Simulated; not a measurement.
# Ca6As6, r2SCAN: a self-consistent calculation at fixed positions

Program: an electronic-structure code (development build), plane waves with its own PAW datasets. The cell matches entry 1537450 of the Crystallography Open Database, at 1.038 times its volume per atom.

## Input

Lengths are in Å, energies in eV and positions fractional. Keys for the starting density, mixing and convergence are left out.

```yaml
crystal:
  lattice:
    - [7.957633, 0.0, 0.0]
    - [-3.978817, 6.891515, 0.0]
    - [0.0, 0.0, 5.996074]
  atoms:
    - { symbol: Ca, position: [0.645, 0.0, 0.5] }
    - { symbol: Ca, position: [0.355, 0.355, 0.5] }
    - { symbol: Ca, position: [0.0, 0.645, 0.5] }
    - { symbol: As, position: [0.0, 0.0, 0.29] }
    - { symbol: As, position: [0.0, 0.0, 0.71] }
    - { symbol: As, position: [0.3333, 0.6667, 0.21] }
    - { symbol: As, position: [0.3334, 0.6667, 0.79] }
    - { symbol: As, position: [0.6667, 0.3333, 0.21] }
    - { symbol: As, position: [0.6667, 0.3334, 0.79] }
    - { symbol: Ca, position: [0.31, 0.0, 0.0] }
    - { symbol: Ca, position: [0.69, 0.69, 0.0] }
    - { symbol: Ca, position: [0.0, 0.31, 0.0] }
kpoints:
  mp_grid: { grid: [3, 3, 3], shift: [0.0, 0.0, 0.0] }
magnetization:
  spin_polarized: false
scf:
  occupations: { method: fermi_dirac }
  lower_state_search: "off"
hamiltonian:
  pseudopotentials: { kind: paw }
  xc: r2scan
basis:
  ecutwfc: 500
```

## Result

- Free energy: -40133.0242 eV per cell, -3344.4187 eV per atom (its zero depends on the PAW datasets)
- Energy extrapolated to zero smearing: -40133.0227 eV per cell
- Valence electrons: 150
- k-points at the start of the run: 10
- Spin: not polarised

Electrons near each atom are the smooth valence density's integral over a sphere (radii in Å: Ca 1.40, As 1.40). The spheres may overlap, only waves up to 11 Å⁻¹ are summed, and the values aren't ionic charges.

| Atom | Electrons |
|---|---|
| Ca 1 | 8.38 |
| Ca 2 | 8.38 |
| Ca 3 | 8.38 |
| As 4 | 14.16 |
| As 5 | 14.16 |
| As 6 | 14.14 |
| As 7 | 14.14 |
| As 8 | 14.14 |
| As 9 | 14.14 |
| Ca 10 | 8.43 |
| Ca 11 | 8.43 |
| Ca 12 | 8.43 |

Long-wave Fourier components of the smooth valence density, as its integral over the cell times exp(-iG·r), in electrons:

| h k l | d, Å | Re | Im |
|---|---|---|---|
| 0 1 0 | 6.891 | 0.32 | 0.00 |
| 1 0 0 | 6.891 | 0.32 | 0.00 |
| 1 -1 0 | 6.891 | 0.31 | 0.00 |
| 0 0 1 | 5.996 | 6.76 | 0.00 |
| 0 1 1 | 4.524 | -8.79 | -0.01 |
| 0 1 -1 | 4.524 | -8.79 | 0.01 |
| 1 0 1 | 4.524 | -8.79 | -0.01 |
| 1 0 -1 | 4.524 | -8.79 | 0.01 |
| 1 -1 1 | 4.524 | -8.79 | 0.01 |
| 1 -1 -1 | 4.524 | -8.79 | -0.01 |
| 1 1 0 | 3.979 | 50.9 | -0.02 |
| 1 -2 0 | 3.979 | 50.9 | 0.00 |
| 2 -1 0 | 3.979 | 50.9 | 0.00 |
| 0 2 0 | 3.446 | 0.26 | 0.01 |

This state isn't known to be the ground state.
